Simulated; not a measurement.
# CdNa, a composed functional: a self-consistent calculation at fixed positions

Program: an electronic-structure code (development build), plane waves with its own PAW datasets. The cell is a known structure type with other elements put in, at an estimated volume. It was generated, and needn't be a real material.

## Input

Lengths are in Å, energies in eV and positions fractional. Keys for the starting density, mixing and convergence are left out.

```yaml
crystal:
  lattice:
    - [0.0, 2.987528, 2.987528]
    - [2.987528, 0.0, 2.987528]
    - [2.987528, 2.987528, 0.0]
  atoms:
    - { symbol: Cd, position: [0.0, 0.0, 0.0] }
    - { symbol: Na, position: [0.25, 0.25, 0.25] }
kpoints:
  mp_grid: { grid: [5, 5, 5], shift: [0.0, 0.0, 0.0] }
magnetization:
  spin_polarized: false
scf:
  occupations: { method: methfessel_paxton, width: 0.066 }
  lower_state_search: "off"
hamiltonian:
  pseudopotentials: { kind: paw }
  xc: { exchange: rpw86, correlation: vwn5 }
basis:
  ecutwfc: 420
```

## Result

- Free energy: -9862.8859 eV per cell, -4931.4429 eV per atom (its zero depends on the PAW datasets)
- Energy extrapolated to zero smearing: -9862.8853 eV per cell
- Valence electrons: 29
- k-points at the start of the run: 10
- Spin: not polarised

Electrons near each atom are the smooth valence density's integral over a sphere (radii in Å: Cd 1.40, Na 1.40). The spheres may overlap, only waves up to 11 Å⁻¹ are summed, and the values aren't ionic charges.

| Atom | Electrons |
|---|---|
| Cd 1 | 18.83 |
| Na 2 | 8.58 |

Long-wave Fourier components of the smooth valence density, as its integral over the cell times exp(-iG·r), in electrons:

| h k l | d, Å | Re | Im |
|---|---|---|---|
| 0 1 0 | 3.450 | 14.7 | -6.97 |
| 1 0 0 | 3.450 | 14.7 | -6.97 |
| 1 1 1 | 3.450 | 14.7 | 6.97 |
| 0 0 1 | 3.450 | 14.7 | -6.97 |
| 0 1 1 | 2.987 | 6.79 | 0.00 |
| 1 0 1 | 2.987 | 6.79 | 0.00 |
| 1 1 0 | 2.987 | 6.79 | 0.00 |
| 0 1 -1 | 2.112 | 15.4 | 0.00 |
| 1 0 -1 | 2.112 | 15.4 | 0.00 |
| 1 1 2 | 2.112 | 15.4 | 0.00 |
| 1 2 1 | 2.112 | 15.4 | 0.00 |
| 1 -1 0 | 2.112 | 15.4 | 0.00 |
| 2 1 1 | 2.112 | 15.4 | 0.00 |
| 0 1 2 | 1.802 | 8.00 | 4.87 |

This state isn't known to be the ground state.
